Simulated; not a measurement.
# CmO, RPBE: a self-consistent calculation at fixed positions

Program: an electronic-structure code (development build), plane waves with its own PAW datasets. The cell matches entry 1528054 of the Crystallography Open Database, at 0.979 times its volume per atom.

## Input

Lengths are in Å, energies in eV and positions fractional. Keys for the starting density, mixing and convergence are left out.

```yaml
crystal:
  lattice:
    - [0.0, 2.527633, 2.527633]
    - [2.527633, 0.0, 2.527633]
    - [2.527633, 2.527633, 0.0]
  atoms:
    - { symbol: Cm, position: [0.0, 0.0, 0.0] }
    - { symbol: O, position: [0.5, 0.5, 0.5] }
kpoints:
  mp_grid: { grid: [6, 6, 6], shift: [0.0, 0.0, 0.0] }
magnetization:
  spin_polarized: false
scf:
  occupations: { method: fermi_dirac, width: 0.047 }
  lower_state_search: "off"
hamiltonian:
  pseudopotentials: { kind: paw }
  xc: rpbe
basis:
  ecutwfc: 420
```

## Result

- Free energy: -16783.0464 eV per cell, -8391.5232 eV per atom (its zero depends on the PAW datasets)
- Energy extrapolated to zero smearing: -16782.9917 eV per cell
- Valence electrons: 24
- k-points at the start of the run: 16
- Spin: not polarised

Electrons near each atom are the smooth valence density's integral over a sphere (radii in Å: Cm 1.40, O 0.95). The spheres may overlap, only waves up to 11 Å⁻¹ are summed, and the values aren't ionic charges.

| Atom | Electrons |
|---|---|
| Cm 1 | 15.55 |
| O 2 | 5.60 |

Long-wave Fourier components of the smooth valence density, as its integral over the cell times exp(-iG·r), in electrons:

| h k l | d, Å | Re | Im |
|---|---|---|---|
| 0 0 1 | 2.919 | 5.01 | 0.00 |
| 0 1 0 | 2.919 | 5.01 | 0.00 |
| 1 0 0 | 2.919 | 5.01 | 0.00 |
| 1 1 1 | 2.919 | 5.01 | 0.00 |
| 0 1 1 | 2.528 | 11.8 | 0.00 |
| 1 0 1 | 2.528 | 11.8 | 0.00 |
| 1 1 0 | 2.528 | 11.8 | 0.00 |
| 1 -1 0 | 1.787 | 6.85 | 0.00 |
| 1 2 1 | 1.787 | 6.85 | 0.00 |
| 2 1 1 | 1.787 | 6.85 | 0.00 |
| 0 1 -1 | 1.787 | 6.85 | 0.00 |
| 1 0 -1 | 1.787 | 6.85 | 0.00 |
| 1 1 2 | 1.787 | 6.85 | 0.00 |
| 0 2 1 | 1.524 | 1.09 | 0.00 |

This state isn't known to be the ground state.
